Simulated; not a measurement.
# Ca2In4P4, a composed functional: a self-consistent calculation at fixed positions

Program: an electronic-structure code (development build), plane waves with its own PAW datasets. The cell is strained, with displaced atoms. It was generated, and needn't be a real material.

## Input

Lengths are in Å, energies in eV and positions fractional. Keys for the starting density, mixing and convergence are left out.

```yaml
crystal:
  lattice:
    - [2.056914, 3.426096, 0.026601]
    - [-2.060792, 3.428335, -0.065054]
    - [0.396702, -0.096089, 18.021943]
  atoms:
    - { symbol: Ca, position: [0.998909, 0.982438, 0.498885] }
    - { symbol: Ca, position: [0.997018, 0.038989, 0.994193] }
    - { symbol: In, position: [0.69319, 0.624322, 0.325832] }
    - { symbol: In, position: [0.38566, 0.273909, 0.824514] }
    - { symbol: In, position: [0.658671, 0.686038, 0.16861] }
    - { symbol: In, position: [0.349904, 0.347606, 0.672611] }
    - { symbol: P, position: [0.333501, 0.324447, 0.397855] }
    - { symbol: P, position: [0.677288, 0.66178, 0.893888] }
    - { symbol: P, position: [0.339118, 0.34952, 0.104322] }
    - { symbol: P, position: [0.631319, 0.723394, 0.607544] }
kpoints:
  mp_grid: { grid: [5, 5, 1], shift: [0.0, 0.0, 0.0] }
magnetization:
  spin_polarized: false
scf:
  occupations: { method: fermi_dirac }
  lower_state_search: "off"
hamiltonian:
  pseudopotentials: { kind: paw }
  xc:
    exchange: { pbe: { weight: 1.0, kappa: 1.034, mu: 0.2616 } }
    correlation: { pbe: { weight: 1.0, beta: 0.0454 } }
basis:
  ecutwfc: 420
```

## Result

- Free energy: -29329.2446 eV per cell, -2932.9245 eV per atom (its zero depends on the PAW datasets)
- Energy extrapolated to zero smearing: -29329.2422 eV per cell
- Valence electrons: 92
- k-points at the start of the run: 13
- Spin: not polarised

Electrons near each atom are the smooth valence density's integral over a sphere (radii in Å: Ca 1.40, In 1.40, P 1.39). The spheres may overlap, only waves up to 11 Å⁻¹ are summed, and the values aren't ionic charges.

| Atom | Electrons |
|---|---|
| Ca 1 | 8.42 |
| Ca 2 | 8.42 |
| In 3 | 11.45 |
| In 4 | 11.50 |
| In 5 | 11.51 |
| In 6 | 11.54 |
| P 7 | 4.55 |
| P 8 | 4.58 |
| P 9 | 4.58 |
| P 10 | 4.60 |

Long-wave Fourier components of the smooth valence density, as the integral over the cell of the density times exp(-iG·r), in electrons:

| h k l | d, Å | Re | Im |
|---|---|---|---|
| 0 0 1 | 18.008 | 0.16 | 0.66 |
| 0 0 2 | 9.004 | -4.50 | 0.04 |
| 0 0 3 | 6.003 | -0.12 | -0.59 |
| 0 0 4 | 4.502 | -11.2 | 0.79 |
| 0 0 5 | 3.602 | -0.71 | 1.28 |
| 0 1 0 | 3.529 | -7.72 | -2.00 |
| 1 0 0 | 3.527 | -12.0 | 2.57 |
| 0 1 -1 | 3.492 | -18.8 | -5.25 |
| 1 0 1 | 3.482 | 18.3 | -2.44 |
| 1 0 -1 | 3.440 | -20.3 | 4.42 |
| 0 1 1 | 3.435 | 22.1 | 1.65 |
| 1 1 0 | 3.427 | -8.30 | 0.06 |
| 1 1 -1 | 3.373 | 19.9 | -3.02 |
| 1 1 1 | 3.360 | -22.1 | -1.92 |

This state isn't known to be the ground state.
